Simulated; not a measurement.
# Ni2F4, r2SCAN: a self-consistent calculation at fixed positions

Program: an electronic-structure code (development build), plane waves with its own PAW datasets. The cell is a known structure type with other elements put in, at an estimated volume. It was generated, and needn't be a real material.

## Input

Lengths are in Å, energies in eV and positions fractional. Keys for the starting density, mixing and convergence are left out.

```yaml
crystal:
  lattice:
    - [4.75307575, 0.0, 0.0]
    - [0.0, 4.75307575, 0.0]
    - [0.0, 0.0, 3.12444231]
  atoms:
    - { symbol: Ni, position: [0.0, 0.0, 0.0], spin: 2.0 }
    - { symbol: Ni, position: [0.5, 0.5, 0.5], spin: -2.0 }
    - { symbol: F, position: [0.304, 0.304, 0.0] }
    - { symbol: F, position: [0.696, 0.696, 0.0] }
    - { symbol: F, position: [0.804, 0.196, 0.5] }
    - { symbol: F, position: [0.196, 0.804, 0.5] }
kpoints:
  mp_grid: { grid: [4, 4, 6], shift: [0.5, 0.5, 0.0] }
magnetization:
  spin_polarized: true
scf:
  occupations: { method: fermi_dirac, width: 0.0653 }
hamiltonian:
  pseudopotentials: { kind: paw }
  xc: r2scan
basis:
  ecutwfc: 500
```

## Result

- Free energy: -14931.4339 eV per cell, -2488.5723 eV per atom (its zero depends on the PAW datasets)
- Energy extrapolated to zero smearing: -14931.4339 eV per cell
- Valence electrons: 64
- k-points at the start of the run: 24
- Spin: collinear
- Total spin moment of the cell: about 0.0 μB

Electrons near each atom are the smooth valence density's integral over a sphere (radii in Å: Ni 1.38, F 0.96). The spheres may overlap, only waves up to 11 Å⁻¹ are summed, and the values aren't ionic charges. The spin moments are the program's own, from other spheres that don't overlap.

| Atom | Electrons | Spin moment, μB |
|---|---|---|
| Ni 1 | 17.38 | 1.72 |
| Ni 2 | 17.38 | -1.72 |
| F 3 | 6.76 | -0.03 |
| F 4 | 6.76 | -0.03 |
| F 5 | 6.76 | 0.03 |
| F 6 | 6.76 | 0.03 |

Long-wave Fourier components of the smooth valence density, as its integral over the cell times exp(-iG·r), in electrons:

| h k l | d, Å | Re | Im |
|---|---|---|---|
| 1 1 0 | 3.361 | 30.5 | 0.00 |
| 1 -1 0 | 3.361 | 30.5 | 0.00 |
| 0 1 1 | 2.611 | 18.3 | 0.00 |
| 0 1 -1 | 2.611 | 18.3 | 0.00 |
| 1 0 1 | 2.611 | 18.3 | 0.00 |
| 1 0 -1 | 2.611 | 18.3 | 0.00 |
| 0 2 0 | 2.377 | 9.14 | 0.00 |
| 2 0 0 | 2.377 | 9.14 | 0.00 |
| 1 1 1 | 2.288 | -16.2 | 0.00 |
| 1 1 -1 | 2.288 | -16.2 | 0.00 |
| 1 -1 1 | 2.288 | 16.2 | 0.00 |
| 1 -1 -1 | 2.288 | 16.2 | 0.00 |
| 1 2 0 | 2.126 | 10.1 | 0.00 |
| 1 -2 0 | 2.126 | -10.1 | 0.00 |

This state isn't known to be the ground state.
